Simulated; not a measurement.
# O6W2, PBE: a self-consistent calculation at fixed positions

Program: an electronic-structure code (development build), plane waves with its own PAW datasets. The cell is strained, with displaced atoms. It was generated, and needn't be a real material.

## Input

Lengths are in Å, energies in eV and positions fractional. Keys for the starting density, mixing and convergence are left out.

```yaml
crystal:
  lattice:
    - [5.62096112, 0.00471166, 0.00985503]
    - [0.00471166, 5.6761409, 0.01864612]
    - [0.00664036, 0.01256382, 3.83597694]
  atoms:
    - { symbol: O, position: [0.2462178, 0.24998041, 0.47984493] }
    - { symbol: O, position: [0.75819863, 0.74642296, 0.50567542] }
    - { symbol: W, position: [0.25641692, 0.2527699, 0.9427889] }
    - { symbol: W, position: [0.7499233, 0.74582173, 0.08492959] }
    - { symbol: O, position: [0.00958266, 0.00382951, 0.02136769] }
    - { symbol: O, position: [0.51213537, 0.99311507, 0.00853944] }
    - { symbol: O, position: [0.4959105, 0.50791989, 0.00384813] }
    - { symbol: O, position: [0.01764032, 0.50486678, 0.01957984] }
kpoints:
  mp_grid: { grid: [3, 3, 5], shift: [0.0, 0.0, 0.0] }
magnetization:
  spin_polarized: true
  magnetic_field: -49.65
scf:
  occupations: { method: fermi_dirac }
hamiltonian:
  pseudopotentials: { kind: paw }
  xc: pbe
basis:
  ecutwfc: 420
```

## Result

- Free energy: -24174.9700 eV per cell, -3021.8712 eV per atom (its zero depends on the PAW datasets)
- Energy extrapolated to zero smearing: -24174.9634 eV per cell
- Valence electrons: 64
- k-points at the start of the run: 23
- Spin: collinear, with every site's spin moment under 0.01 μB

Electrons near each atom are the smooth valence density's integral over a sphere (radii in Å: O 0.95, W 1.40). The spheres may overlap, only waves up to 11 Å⁻¹ are summed, and the values aren't ionic charges.

| Atom | Electrons |
|---|---|
| O 1 | 5.80 |
| O 2 | 5.97 |
| W 3 | 12.98 |
| W 4 | 13.50 |
| O 5 | 5.64 |
| O 6 | 5.67 |
| O 7 | 5.69 |
| O 8 | 5.66 |

Long-wave Fourier components of the smooth valence density, as its integral over the cell times exp(-iG·r), in electrons:

| h k l | d, Å | Re | Im |
|---|---|---|---|
| 0 1 0 | 5.676 | -0.58 | 0.53 |
| 1 0 0 | 5.621 | -0.03 | -0.71 |
| 1 1 0 | 3.997 | -28.2 | 0.62 |
| 1 -1 0 | 3.991 | 28.2 | 0.57 |
| 0 0 1 | 3.836 | 25.9 | -3.55 |
| 0 1 1 | 3.188 | 5.62 | -0.24 |
| 1 0 1 | 3.174 | 4.99 | -2.00 |
| 0 1 -1 | 3.169 | -6.00 | 0.04 |
| 1 0 -1 | 3.163 | -6.41 | -0.15 |
| 0 2 0 | 2.838 | -4.67 | -0.82 |
| 2 0 0 | 2.811 | -4.71 | -1.17 |
| 1 1 1 | 2.777 | -3.34 | 1.94 |
| 1 -1 -1 | 2.768 | 3.15 | 2.31 |
| 1 -1 1 | 2.763 | 3.21 | -0.38 |

This state isn't known to be the ground state.
